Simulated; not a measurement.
# Tb4Sn2S10, PBE: a self-consistent calculation at fixed positions

Program: an electronic-structure code (development build), plane waves with its own PAW datasets. The cell is strained, with displaced atoms. It was generated, and needn't be a real material.

## Input

Lengths are in Å, energies in eV and positions fractional. Keys for the starting density, mixing and convergence are left out.

```yaml
crystal:
  lattice:
    - [7.698108, -0.051624, 0.116323]
    - [-0.075232, 11.836623, 0.314654]
    - [0.057364, 0.106478, 3.652934]
  atoms:
    - { symbol: Tb, position: [0.467841, 0.187401, 0.560322] }
    - { symbol: Tb, position: [0.510441, 0.816674, 0.54065] }
    - { symbol: Tb, position: [0.967607, 0.323023, 0.447076] }
    - { symbol: Tb, position: [0.01315, 0.683647, 0.459364] }
    - { symbol: Sn, position: [0.99178, 0.007432, 0.986389] }
    - { symbol: Sn, position: [0.453648, 0.522272, 0.006122] }
    - { symbol: S, position: [0.826258, 0.089312, 0.484795] }
    - { symbol: S, position: [0.180944, 0.889361, 0.504472] }
    - { symbol: S, position: [0.336348, 0.444633, 0.46347] }
    - { symbol: S, position: [0.648004, 0.591684, 0.559621] }
    - { symbol: S, position: [0.176952, 0.175976, 0.021356] }
    - { symbol: S, position: [0.824775, 0.800456, 0.089794] }
    - { symbol: S, position: [0.70525, 0.313225, 0.007513] }
    - { symbol: S, position: [0.292397, 0.691561, 0.989931] }
    - { symbol: S, position: [0.506975, 0.002501, 0.022533] }
    - { symbol: S, position: [0.945738, 0.499756, 0.996662] }
kpoints:
  mp_grid: { grid: [3, 2, 5], shift: [0.0, 0.0, 0.0] }
magnetization:
  spin_polarized: false
scf:
  occupations: { method: fermi_dirac }
  lower_state_search: "off"
hamiltonian:
  pseudopotentials: { kind: paw }
  xc: pbe
basis:
  ecutwfc: 420
```

## Result

- Free energy: -60840.0981 eV per cell, -3802.5061 eV per atom (its zero depends on the PAW datasets)
- Energy extrapolated to zero smearing: -60838.4808 eV per cell
- Valence electrons: 164
- k-points at the start of the run: 16
- Spin: not polarised

Electrons near each atom are the smooth valence density's integral over a sphere (radii in Å: Tb 1.40, Sn 1.40, S 1.32). The spheres may overlap, only waves up to 11 Å⁻¹ are summed, and the values aren't ionic charges.

| Atom | Electrons |
|---|---|
| Tb 1 | 16.79 |
| Tb 2 | 16.85 |
| Tb 3 | 16.88 |
| Tb 4 | 16.97 |
| Sn 5 | 12.29 |
| Sn 6 | 12.86 |
| S 7 | 5.41 |
| S 8 | 5.32 |
| S 9 | 5.77 |
| S 10 | 5.45 |
| S 11 | 5.41 |
| S 12 | 5.41 |
| S 13 | 5.34 |
| S 14 | 5.52 |
| S 15 | 5.27 |
| S 16 | 5.31 |

Long-wave Fourier components of the smooth valence density, as the integral over the cell of the density times exp(-iG·r), in electrons:

| h k l | d, Å | Re | Im |
|---|---|---|---|
| 0 1 0 | 11.822 | -1.77 | 3.47 |
| 1 0 0 | 7.695 | 0.90 | -1.60 |
| 1 -1 0 | 6.492 | -5.10 | 2.98 |
| 1 1 0 | 6.407 | 1.09 | -1.15 |
| 0 2 0 | 5.911 | -15.5 | -4.77 |
| 1 -2 0 | 4.720 | 4.63 | -3.83 |
| 1 2 0 | 4.655 | -6.08 | 0.92 |
| 0 3 0 | 3.941 | -1.98 | -0.07 |
| 2 0 0 | 3.847 | 58.4 | 14.9 |
| 2 -1 0 | 3.674 | -8.70 | -8.72 |
| 0 0 1 | 3.647 | -25.1 | -1.49 |
| 2 1 0 | 3.643 | 11.0 | -4.81 |
| 0 1 1 | 3.542 | 1.55 | 4.45 |
| 1 -3 0 | 3.528 | 52.8 | 17.3 |

This state isn't known to be the ground state. Spin polarisation was switched off, and a magnetic state may lie much lower.
